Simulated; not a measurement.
# SNb, a composed functional: a self-consistent calculation at fixed positions

Program: an electronic-structure code (development build), plane waves with its own PAW datasets. The cell is a known structure type with other elements put in, then strained and with its atoms displaced. It was generated, and needn't be a real material.

## Input

Lengths are in Å, energies in eV and positions fractional. Keys for the starting density, mixing and convergence are left out.

```yaml
crystal:
  lattice:
    - [-0.17106, 2.560189, 2.620753]
    - [2.462168, -0.120431, 2.570123]
    - [2.389921, 2.437312, -0.048183]
  atoms:
    - { symbol: S, position: [0.974336, 0.016625, 0.013239] }
    - { symbol: Nb, position: [0.511979, 0.492233, 0.495957] }
kpoints:
  mp_grid: { grid: [6, 6, 6], shift: [0.0, 0.5, 0.5] }
magnetization:
  spin_polarized: false
scf:
  occupations: { method: fermi_dirac, width: 0.0637 }
  lower_state_search: "off"
hamiltonian:
  pseudopotentials: { kind: paw }
  xc: { exchange: { b88: 0.42, slater: 0.58 }, correlation: vwn5 }
basis:
  ecutwfc: 420
```

## Result

- Free energy: -5407.2090 eV per cell, -2703.6045 eV per atom (its zero depends on the PAW datasets)
- Energy extrapolated to zero smearing: -5407.1939 eV per cell
- Valence electrons: 19
- k-points at the start of the run: 108
- Spin: not polarised

Electrons near each atom are the smooth valence density's integral over a sphere (radii in Å: S 1.32, Nb 1.40). The spheres may overlap, only waves up to 11 Å⁻¹ are summed, and the values aren't ionic charges.

| Atom | Electrons |
|---|---|
| S 1 | 5.71 |
| Nb 2 | 11.41 |

Long-wave Fourier components of the smooth valence density, as the integral over the cell of the density times exp(-iG·r), in electrons:

| h k l | d, Å | Re | Im |
|---|---|---|---|
| 1 0 0 | 3.092 | -4.27 | 1.02 |
| 0 1 0 | 3.013 | -4.18 | -0.64 |
| 0 0 1 | 2.895 | -4.05 | -0.39 |
| 1 1 1 | 2.823 | -3.97 | -0.06 |
| 1 1 0 | 2.618 | 7.79 | -0.04 |
| 1 0 1 | 2.550 | 7.40 | -0.14 |
| 0 1 1 | 2.502 | 7.13 | 0.08 |
| 1 -1 0 | 1.878 | 3.81 | -0.23 |
| 1 0 -1 | 1.845 | 3.65 | -0.17 |
| 0 1 -1 | 1.828 | 3.62 | 0.06 |
| 2 1 1 | 1.825 | 3.59 | -0.16 |
| 1 2 1 | 1.775 | 3.28 | 0.08 |
| 1 1 2 | 1.706 | 2.90 | 0.03 |
| 2 1 0 | 1.600 | -2.11 | 0.27 |

This state isn't known to be the ground state.
